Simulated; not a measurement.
# SmTa2, PBE: a self-consistent calculation at fixed positions

Program: an electronic-structure code (development build), plane waves with its own PAW datasets. The cell is a crystal's, with a point defect. It was generated, and needn't be a real material.

## Input

Lengths are in Å, energies in eV and positions fractional. Keys for the starting density, mixing and convergence are left out.

```yaml
crystal:
  lattice:
    - [3.871052, -0.023614, -3.76807]
    - [-0.03085, 3.721803, -0.007236]
    - [3.78744, -0.038085, 3.684458]
  atoms:
    - { symbol: Sm, position: [0.493838, 0.517415, 0.02049] }
    - { symbol: Ta, position: [0.034864, 0.001664, 0.03926] }
    - { symbol: Ta, position: [0.50048, 0.006846, 0.479972] }
kpoints:
  mp_grid: { grid: [4, 5, 4], shift: [0.0, 0.5, 0.0] }
magnetization:
  spin_polarized: false
scf:
  occupations: { method: fermi_dirac }
  lower_state_search: "off"
hamiltonian:
  pseudopotentials: { kind: paw }
  xc: pbe
basis:
  ecutwfc: 420
```

## Result

- Free energy: -28097.9882 eV per cell, -9365.9961 eV per atom (its zero depends on the PAW datasets)
- Energy extrapolated to zero smearing: -28097.5866 eV per cell
- Valence electrons: 42
- k-points at the start of the run: 42
- Spin: not polarised

Electrons near each atom are the smooth valence density's integral over a sphere (radii in Å: Sm 1.40, Ta 1.40). The spheres may overlap, only waves up to 11 Å⁻¹ are summed, and the values aren't ionic charges.

| Atom | Electrons |
|---|---|
| Sm 1 | 13.80 |
| Ta 2 | 10.72 |
| Ta 3 | 10.75 |

Long-wave Fourier components of the smooth valence density, as its integral over the cell times exp(-iG·r), in electrons:

| h k l | d, Å | Re | Im |
|---|---|---|---|
| 1 0 0 | 5.400 | -13.0 | -2.76 |
| 0 0 1 | 5.282 | 12.3 | -5.45 |
| 1 0 1 | 3.828 | 4.84 | -1.69 |
| 1 0 -1 | 3.726 | 5.64 | -2.65 |
| 0 1 0 | 3.721 | 5.54 | 0.72 |
| 1 -1 0 | 3.077 | 8.42 | -0.34 |
| 0 1 -1 | 3.063 | -8.74 | 2.51 |
| 1 1 0 | 3.052 | 8.40 | -1.82 |
| 0 1 1 | 3.022 | -8.44 | -0.19 |
| 2 0 0 | 2.700 | 18.5 | -1.77 |
| 1 -1 1 | 2.691 | 18.2 | -1.38 |
| 1 1 1 | 2.647 | 17.7 | -3.57 |
| 0 0 2 | 2.641 | 17.4 | -3.29 |
| 1 1 -1 | 2.638 | 18.4 | -0.39 |

This state isn't known to be the ground state.
